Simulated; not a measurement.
# Cs2InAgCl6, PBE: a self-consistent calculation at fixed positions

Program: an electronic-structure code (development build), plane waves with its own PAW datasets. The cell matches entry 1546186 of the Crystallography Open Database, at 1.035 times its volume per atom.

## Input

Lengths are in Å, energies in eV and positions fractional. Keys for the starting density, mixing and convergence are left out.

```yaml
crystal:
  lattice:
    - [0.0, 5.295601, 5.295601]
    - [5.295601, 0.0, 5.295601]
    - [5.295601, 5.295601, 0.0]
  atoms:
    - { symbol: Cs, position: [0.25, 0.25, 0.25] }
    - { symbol: Cs, position: [0.75, 0.75, 0.75] }
    - { symbol: In, position: [0.0, 0.0, 0.0] }
    - { symbol: Ag, position: [0.5, 0.5, 0.5] }
    - { symbol: Cl, position: [0.76021, 0.23979, 0.23979] }
    - { symbol: Cl, position: [0.23979, 0.76021, 0.23979] }
    - { symbol: Cl, position: [0.23979, 0.76021, 0.76021] }
    - { symbol: Cl, position: [0.76021, 0.23979, 0.76021] }
    - { symbol: Cl, position: [0.23979, 0.23979, 0.76021] }
    - { symbol: Cl, position: [0.76021, 0.76021, 0.23979] }
kpoints:
  mp_grid: { grid: [3, 3, 3], shift: [0.0, 0.0, 0.0] }
magnetization:
  spin_polarized: false
scf:
  occupations: { method: tetrahedron }
  lower_state_search: "off"
hamiltonian:
  pseudopotentials: { kind: paw }
  xc: pbe
total_charge: -2
basis:
  ecutwfc: 420
```

## Result

- Free energy: -31006.7028 eV per cell, -3100.6703 eV per atom (its zero depends on the PAW datasets)
- Valence electrons: 94
- k-points at the start of the run: 4
- Spin: not polarised

Electrons near each atom are the smooth valence density's integral over a sphere (radii in Å: Cs 1.40, In 1.40, Ag 1.40, Cl 1.28). The spheres may overlap, only waves up to 11 Å⁻¹ are summed, and the values aren't ionic charges.

| Atom | Electrons |
|---|---|
| Cs 1 | 6.71 |
| Cs 2 | 6.71 |
| In 3 | 11.79 |
| Ag 4 | 18.02 |
| Cl 5 | 6.30 |
| Cl 6 | 6.30 |
| Cl 7 | 6.30 |
| Cl 8 | 6.30 |
| Cl 9 | 6.30 |
| Cl 10 | 6.30 |

Long-wave Fourier components of the smooth valence density, as its integral over the cell times exp(-iG·r), in electrons:

| h k l | d, Å | Re | Im |
|---|---|---|---|
| 0 0 1 | 6.115 | -3.65 | 0.00 |
| 0 1 0 | 6.115 | -3.65 | 0.00 |
| 1 0 0 | 6.115 | -3.65 | 0.00 |
| 1 1 1 | 6.115 | -3.65 | 0.00 |
| 0 1 1 | 5.296 | 26.8 | 0.00 |
| 1 0 1 | 5.296 | 26.8 | 0.00 |
| 1 1 0 | 5.296 | 26.8 | 0.00 |
| 0 1 -1 | 3.745 | 23.0 | 0.00 |
| 1 0 -1 | 3.745 | 23.0 | 0.00 |
| 1 1 2 | 3.745 | 23.0 | 0.00 |
| 1 2 1 | 3.745 | 23.0 | 0.00 |
| 1 -1 0 | 3.745 | 23.0 | 0.00 |
| 2 1 1 | 3.745 | 23.0 | 0.00 |
| 1 1 -1 | 3.193 | -5.72 | 0.00 |

This state isn't known to be the ground state.
